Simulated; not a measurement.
# Si2Al2Sr3, PBE: a self-consistent calculation at fixed positions

Program: an electronic-structure code (development build), plane waves with its own PAW datasets. The cell is strained, with displaced atoms. It was generated, and needn't be a real material.

## Input

Lengths are in Å, energies in eV and positions fractional. Keys for the starting density, mixing and convergence are left out.

```yaml
crystal:
  lattice:
    - [0.00526, 0.029788, 4.687301]
    - [4.037, -0.046596, 0.004437]
    - [1.90716, 9.451425, -2.282809]
  atoms:
    - { symbol: Si, position: [0.325924, 0.651115, 0.710527] }
    - { symbol: Si, position: [0.640372, 0.360601, 0.276219] }
    - { symbol: Al, position: [0.449564, 0.068139, 0.864596] }
    - { symbol: Al, position: [0.566975, 0.957314, 0.133456] }
    - { symbol: Sr, position: [0.007021, 0.525914, 0.012713] }
    - { symbol: Sr, position: [0.17863, 0.821487, 0.358644] }
    - { symbol: Sr, position: [0.838141, 0.184808, 0.640058] }
kpoints:
  mp_grid: { grid: [4, 5, 2], shift: [0.5, 0.5, 0.5] }
magnetization:
  spin_polarized: false
scf:
  occupations: { method: fermi_dirac }
  lower_state_search: "off"
hamiltonian:
  pseudopotentials: { kind: paw }
  xc: pbe
basis:
  ecutwfc: 420
```

## Result

- Free energy: -12981.6661 eV per cell, -1854.5237 eV per atom (its zero depends on the PAW datasets)
- Energy extrapolated to zero smearing: -12981.6319 eV per cell
- Valence electrons: 44
- k-points at the start of the run: 20
- Spin: not polarised

Electrons near each atom are the smooth valence density's integral over a sphere (radii in Å: Si 1.40, Al 1.40, Sr 1.40). The spheres may overlap, only waves up to 11 Å⁻¹ are summed, and the values aren't ionic charges.

| Atom | Electrons |
|---|---|
| Si 1 | 3.31 |
| Si 2 | 3.37 |
| Al 3 | 2.20 |
| Al 4 | 2.31 |
| Sr 5 | 8.09 |
| Sr 6 | 8.10 |
| Sr 7 | 8.10 |

Long-wave Fourier components of the smooth valence density, as its integral over the cell times exp(-iG·r), in electrons:

| h k l | d, Å | Re | Im |
|---|---|---|---|
| 0 0 1 | 9.487 | -0.43 | -0.81 |
| 0 0 2 | 4.744 | -0.97 | -1.55 |
| 1 0 0 | 4.564 | 7.81 | -0.78 |
| 1 0 -1 | 4.537 | 5.72 | -0.12 |
| 0 1 0 | 3.966 | -1.13 | 0.79 |
| 0 1 1 | 3.929 | -1.05 | 1.19 |
| 1 0 1 | 3.789 | -2.92 | 0.40 |
| 1 0 -2 | 3.743 | -2.67 | 1.44 |
| 0 1 -1 | 3.438 | -12.1 | 0.41 |
| 0 1 2 | 3.367 | -12.1 | 1.88 |
| 0 0 3 | 3.162 | 14.1 | -0.90 |
| 1 1 0 | 3.062 | 6.05 | 0.61 |
| 1 -1 -1 | 3.055 | 6.03 | -1.05 |
| 1 0 2 | 2.968 | 12.2 | -1.17 |

This state isn't known to be the ground state.
